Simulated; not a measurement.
# Pd2Ta, LDA +U with spin-orbit coupling: a self-consistent calculation at fixed positions

Program: an electronic-structure code (development build), plane waves with its own PAW datasets. The cell is strained, with displaced atoms. It was generated, and needn't be a real material.

## Input

Lengths are in Å, energies in eV and positions fractional. Keys for the starting density, mixing and convergence are left out.

```yaml
crystal:
  lattice:
    - [0.071955, 0.056862, 3.831931]
    - [2.957763, 0.012963, 0.054982]
    - [1.461697, 4.065491, -1.825483]
  atoms:
    - { symbol: Pd, position: [0.352036, 0.637361, 0.698561], spin: 1, spin_axis: [0.31165, 0.86682, -0.38922] }
    - { symbol: Pd, position: [0.652155, 0.316888, 0.335598], spin: 1, spin_axis: [0.31165, 0.86682, -0.38922] }
    - { symbol: Ta, position: [0.011634, 0.996462, 0.017673] }
kpoints:
  mp_grid: { grid: [5, 6, 5], shift: [0.0, 0.0, 0.0] }
magnetization:
  noncollinear: true
  spin_orbit: true
scf:
  occupations: { method: fermi_dirac, width: 0.0295 }
hamiltonian:
  pseudopotentials: { kind: paw_fr }
  xc: lda
  hubbard:
    projectors: all-electron-ortho-atomic
    sites: [{ species: Pd, l: d, u_eff: 1.27 }]
basis:
  ecutwfc: 420
```

## Result

- Free energy: -23397.8500 eV per cell, -7799.2833 eV per atom (its zero depends on the PAW datasets)
- Energy extrapolated to zero smearing: -23397.8469 eV per cell
- Valence electrons: 49
- k-points at the start of the run: 150
- Spin: spinor wavefunctions, with every site's spin moment under 0.01 μB

Electrons near each atom are the smooth valence density's integral over a sphere (radii in Å: Pd 1.40, Ta 1.40). The spheres may overlap, only waves up to 11 Å⁻¹ are summed, and the values aren't ionic charges.

| Atom | Electrons |
|---|---|
| Pd 1 | 17.60 |
| Pd 2 | 17.59 |
| Ta 3 | 11.23 |

Eigenvalues of the Hubbard occupation matrices (spin and orbital together):

- Pd 1 4d: 0.91 0.91 0.92 0.92 0.93 0.93 0.94 0.94 0.95 0.95
- Pd 2 4d: 0.91 0.91 0.92 0.92 0.93 0.93 0.94 0.94 0.95 0.95

Long-wave Fourier components of the smooth valence density, as the integral over the cell of the density times exp(-iG·r), in electrons:

| h k l | d, Å | Re | Im |
|---|---|---|---|
| 0 0 1 | 4.086 | -3.00 | 0.29 |
| 1 0 0 | 3.508 | -7.60 | -0.36 |
| 1 0 -1 | 3.428 | -5.00 | -0.90 |
| 0 1 1 | 2.787 | -6.04 | -0.97 |
| 0 1 0 | 2.773 | -5.66 | -1.54 |
| 1 1 0 | 2.383 | 23.1 | 2.18 |
| 1 -1 -1 | 2.299 | 22.2 | -0.81 |
| 1 0 1 | 2.252 | 21.1 | -2.83 |
| 1 0 -2 | 2.189 | 20.4 | 3.94 |
| 1 1 1 | 2.082 | -1.90 | -0.73 |
| 0 0 2 | 2.043 | -6.20 | 1.32 |
| 1 1 -1 | 2.036 | -3.40 | -1.47 |
| 1 -1 0 | 2.014 | -1.97 | 0.53 |
| 0 1 2 | 2.011 | 18.0 | -1.72 |

This state isn't known to be the ground state.
